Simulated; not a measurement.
# PtRb2Be6, a composed functional: a self-consistent calculation at fixed positions

Program: an electronic-structure code (development build), plane waves with its own PAW datasets. The cell is a known structure type with other elements put in, at an estimated volume. It was generated, and needn't be a real material.

## Input

Lengths are in Å, energies in eV and positions fractional. Keys for the starting density, mixing and convergence are left out.

```yaml
crystal:
  lattice:
    - [0.0, 4.025878, 4.025878]
    - [4.025878, 0.0, 4.025878]
    - [4.025878, 4.025878, 0.0]
  atoms:
    - { symbol: Pt, position: [0.0, 0.0, 0.0] }
    - { symbol: Rb, position: [0.25, 0.25, 0.25] }
    - { symbol: Rb, position: [0.75, 0.75, 0.75] }
    - { symbol: Be, position: [0.75, 0.25, 0.25] }
    - { symbol: Be, position: [0.25, 0.75, 0.25] }
    - { symbol: Be, position: [0.25, 0.75, 0.75] }
    - { symbol: Be, position: [0.75, 0.25, 0.75] }
    - { symbol: Be, position: [0.25, 0.25, 0.75] }
    - { symbol: Be, position: [0.75, 0.75, 0.25] }
kpoints:
  mp_grid: { grid: [2, 2, 2], shift: [0, 0, 0] }
magnetization:
  spin_polarized: false
scf:
  occupations: { method: fermi_dirac }
hamiltonian:
  pseudopotentials: { kind: paw }
  xc:
    exchange: pbe
    correlation: pbe
    exx: { coeff: 0.319, omega: 0.255 }
basis:
  ecutwfc: 420
```

## Result

The hybrid ran on the mesh above. Its free energy and density were then corrected to a 4×4×4 mesh, by adding the change that a PBE run showed between the two meshes.

- Free energy: -19612.1719 eV per cell, -2179.1302 eV per atom (its zero depends on the PAW datasets)
- Valence electrons: 48
- k-points at the start of the run: 3
- Spin: not polarised

Electrons near each atom are the smooth valence density's integral over a sphere (radii in Å: Pt 1.40, Rb 1.40, Be 1.31). The spheres may overlap, only waves up to 11 Å⁻¹ are summed, and the values aren't ionic charges.

| Atom | Electrons |
|---|---|
| Pt 1 | 17.99 |
| Rb 2 | 7.75 |
| Rb 3 | 7.75 |
| Be 4 | 2.15 |
| Be 5 | 2.15 |
| Be 6 | 2.15 |
| Be 7 | 2.15 |
| Be 8 | 2.15 |
| Be 9 | 2.15 |

Long-wave Fourier components of the smooth valence density, as its integral over the cell times exp(-iG·r), in electrons:

| h k l | d, Å | Re | Im |
|---|---|---|---|
| 0 0 1 | 4.649 | 14.4 | 0.00 |
| 0 1 0 | 4.649 | 14.4 | 0.00 |
| 1 0 0 | 4.649 | 14.4 | 0.00 |
| 1 1 1 | 4.649 | 14.4 | 0.00 |
| 0 1 1 | 4.026 | 4.37 | 0.00 |
| 1 0 1 | 4.026 | 4.37 | 0.00 |
| 1 1 0 | 4.026 | 4.37 | 0.00 |
| 0 1 -1 | 2.847 | 17.3 | 0.00 |
| 1 0 -1 | 2.847 | 17.3 | 0.00 |
| 1 1 2 | 2.847 | 17.3 | 0.00 |
| 1 2 1 | 2.847 | 17.3 | 0.00 |
| 1 -1 0 | 2.847 | 17.3 | 0.00 |
| 2 1 1 | 2.847 | 17.3 | 0.00 |
| 0 1 2 | 2.428 | 8.34 | 0.00 |

This state isn't known to be the ground state.
